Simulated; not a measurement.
# Ga2YbRh2, HSE06: a self-consistent calculation at fixed positions

Program: an electronic-structure code (development build), plane waves with its own PAW datasets. The cell is a known structure type with other elements put in, then strained and with its atoms displaced. It was generated, and needn't be a real material.

## Input

Lengths are in Å, energies in eV and positions fractional. Keys for the starting density, mixing and convergence are left out.

```yaml
crystal:
  lattice:
    - [0.003001, 4.150797, -0.070508]
    - [4.138517, 0.003001, 0.016639]
    - [2.050145, 2.164252, -5.015306]
  atoms:
    - { symbol: Ga, position: [0.39564, 0.366421, 0.233875] }
    - { symbol: Ga, position: [0.58627, 0.633591, 0.76212] }
    - { symbol: Yb, position: [0.015805, 0.002933, 0.976199] }
    - { symbol: Rh, position: [0.754367, 0.209755, 0.523516] }
    - { symbol: Rh, position: [0.248418, 0.754513, 0.505977] }
kpoints:
  mp_grid: { grid: [5, 5, 4], shift: [0, 0, 0] }
magnetization:
  spin_polarized: false
scf:
  occupations: { method: cold, width: 0.1039 }
hamiltonian:
  pseudopotentials: { kind: paw }
  xc: hse06
basis:
  ecutwfc: 420
```

## Result

- Free energy: -34173.6365 eV per cell, -6834.7273 eV per atom (its zero depends on the PAW datasets)
- Energy extrapolated to zero smearing: -34173.6366 eV per cell
- Valence electrons: 84
- k-points at the start of the run: 51
- Spin: not polarised

Electrons near each atom are the smooth valence density's integral over a sphere (radii in Å: Ga 1.40, Yb 1.40, Rh 1.40). The spheres may overlap, only waves up to 11 Å⁻¹ are summed, and the values aren't ionic charges.

| Atom | Electrons |
|---|---|
| Ga 1 | 12.43 |
| Ga 2 | 12.73 |
| Yb 3 | 22.14 |
| Rh 4 | 16.54 |
| Rh 5 | 16.52 |

Long-wave Fourier components of the smooth valence density, as its integral over the cell times exp(-iG·r), in electrons:

| h k l | d, Å | Re | Im |
|---|---|---|---|
| 0 0 1 | 4.986 | -6.30 | 5.75 |
| 1 0 1 | 3.878 | 3.86 | 0.22 |
| 0 1 0 | 3.833 | 8.61 | 0.07 |
| 0 1 1 | 3.811 | -0.03 | 2.19 |
| 1 0 0 | 3.785 | 2.16 | -2.80 |
| 1 1 1 | 2.932 | 13.2 | 1.55 |
| 1 -1 0 | 2.928 | 13.1 | 2.21 |
| 1 0 2 | 2.639 | 29.3 | 3.51 |
| 0 1 -1 | 2.602 | 22.7 | -3.40 |
| 0 1 2 | 2.581 | 23.7 | 4.31 |
| 1 -1 1 | 2.558 | 30.0 | -3.00 |
| 1 0 -1 | 2.551 | 23.1 | -3.24 |
| 1 1 2 | 2.549 | 33.7 | 1.22 |
| 1 1 0 | 2.507 | 34.5 | 0.27 |

This state isn't known to be the ground state.
